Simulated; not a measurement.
# Pd3Te12Sn3Rb6, RPBE: a self-consistent calculation at fixed positions

Program: an electronic-structure code (development build), plane waves with its own PAW datasets. The cell is a slab in vacuum. It was generated, and needn't be a real material.

## Input

Lengths are in Å, energies in eV and positions fractional. Keys for the starting density, mixing and convergence are left out.

```yaml
crystal:
  lattice:
    - [7.07996, 0.0, 0.0]
    - [-3.349452, 6.205166, 0.0]
    - [0.0, 0.0, 33.3312375]
  atoms:
    - { symbol: Pd, position: [0.853224, 0.880966, 0.25885071] }
    - { symbol: Pd, position: [0.412283, 0.480835, 0.44150371] }
    - { symbol: Pd, position: [0.901533, 0.930538, 0.63104576] }
    - { symbol: Te, position: [0.151726, 0.165883, 0.31634028] }
    - { symbol: Te, position: [0.662431, 0.684662, 0.51161496] }
    - { symbol: Te, position: [0.225658, 0.206238, 0.67536762] }
    - { symbol: Te, position: [0.471451, 0.826582, 0.25656673] }
    - { symbol: Te, position: [0.001002, 0.343783, 0.44324164] }
    - { symbol: Te, position: [0.481467, 0.834357, 0.62850609] }
    - { symbol: Te, position: [0.658123, 0.644608, 0.38232487] }
    - { symbol: Te, position: [0.170282, 0.168, 0.57248967] }
    - { symbol: Te, position: [0.692331, 0.711341, 0.74498397] }
    - { symbol: Te, position: [0.813342, 0.524571, 0.26419154] }
    - { symbol: Te, position: [0.31967, 0.003805, 0.44393698] }
    - { symbol: Te, position: [0.812916, 0.504694, 0.62558533] }
    - { symbol: Sn, position: [0.483231, 0.453325, 0.25501603] }
    - { symbol: Sn, position: [0.938457, 0.915741, 0.43952492] }
    - { symbol: Sn, position: [0.42098, 0.44053, 0.6231999] }
    - { symbol: Rb, position: [0.656563, 0.166423, 0.35888296] }
    - { symbol: Rb, position: [0.175421, 0.657541, 0.53689625] }
    - { symbol: Rb, position: [0.717441, 0.182414, 0.72317194] }
    - { symbol: Rb, position: [0.138749, 0.668476, 0.35165573] }
    - { symbol: Rb, position: [0.66372, 0.149699, 0.53349792] }
    - { symbol: Rb, position: [0.201073, 0.671594, 0.72947371] }
kpoints:
  mp_grid: { grid: [3, 3, 1], shift: [0.0, 0.5, 0.0] }
magnetization:
  spin_polarized: false
scf:
  occupations: { method: fermi_dirac }
  lower_state_search: "off"
hamiltonian:
  pseudopotentials: { kind: paw }
  xc: rpbe
efield:
  axis: 3
  dipole_correction: true
  amplitude: -0.062
basis:
  ecutwfc: 420
```

## Result

- Free energy: -142552.7610 eV per cell, -5939.6984 eV per atom (its zero depends on the PAW datasets)
- Energy extrapolated to zero smearing: -142552.4337 eV per cell
- Valence electrons: 342
- k-points at the start of the run: 5
- Spin: not polarised

Electrons near each atom are the smooth valence density's integral over a sphere (radii in Å: Pd 1.40, Te 1.40, Sn 1.40, Rb 1.40). The spheres may overlap, only waves up to 11 Å⁻¹ are summed, and the values aren't ionic charges.

| Atom | Electrons |
|---|---|
| Pd 1 | 17.38 |
| Pd 2 | 17.23 |
| Pd 3 | 17.21 |
| Te 4 | 14.06 |
| Te 5 | 14.08 |
| Te 6 | 14.35 |
| Te 7 | 14.15 |
| Te 8 | 14.16 |
| Te 9 | 14.19 |
| Te 10 | 14.19 |
| Te 11 | 14.21 |
| Te 12 | 14.06 |
| Te 13 | 14.61 |
| Te 14 | 14.23 |
| Te 15 | 14.19 |
| Sn 16 | 12.64 |
| Sn 17 | 12.31 |
| Sn 18 | 12.76 |
| Rb 19 | 7.49 |
| Rb 20 | 7.49 |
| Rb 21 | 7.48 |
| Rb 22 | 7.49 |
| Rb 23 | 7.49 |
| Rb 24 | 7.47 |

Long-wave Fourier components of the smooth valence density, as its integral over the cell times exp(-iG·r), in electrons:

| h k l | d, Å | Re | Im |
|---|---|---|---|
| 0 0 1 | 33.331 | -194 | -20.0 |
| 0 0 2 | 16.666 | -31.3 | -10.9 |
| 0 0 3 | 11.110 | 58.4 | 28.9 |
| 0 0 4 | 8.333 | 19.4 | 24.0 |
| 0 0 5 | 6.666 | 4.54 | -79.5 |
| 1 0 0 | 6.230 | -13.1 | 20.1 |
| 0 1 0 | 6.205 | -9.75 | 29.1 |
| 1 0 1 | 6.124 | 8.74 | 5.55 |
| 1 0 -1 | 6.124 | -4.04 | 2.38 |
| 0 1 1 | 6.100 | 11.5 | 3.11 |
| 0 1 -1 | 6.100 | -3.65 | -9.33 |
| 1 -1 0 | 6.068 | 83.8 | 8.83 |
| 1 -1 1 | 5.970 | -53.1 | -10.6 |
| 1 -1 -1 | 5.970 | -39.8 | -1.28 |

This state isn't known to be the ground state.
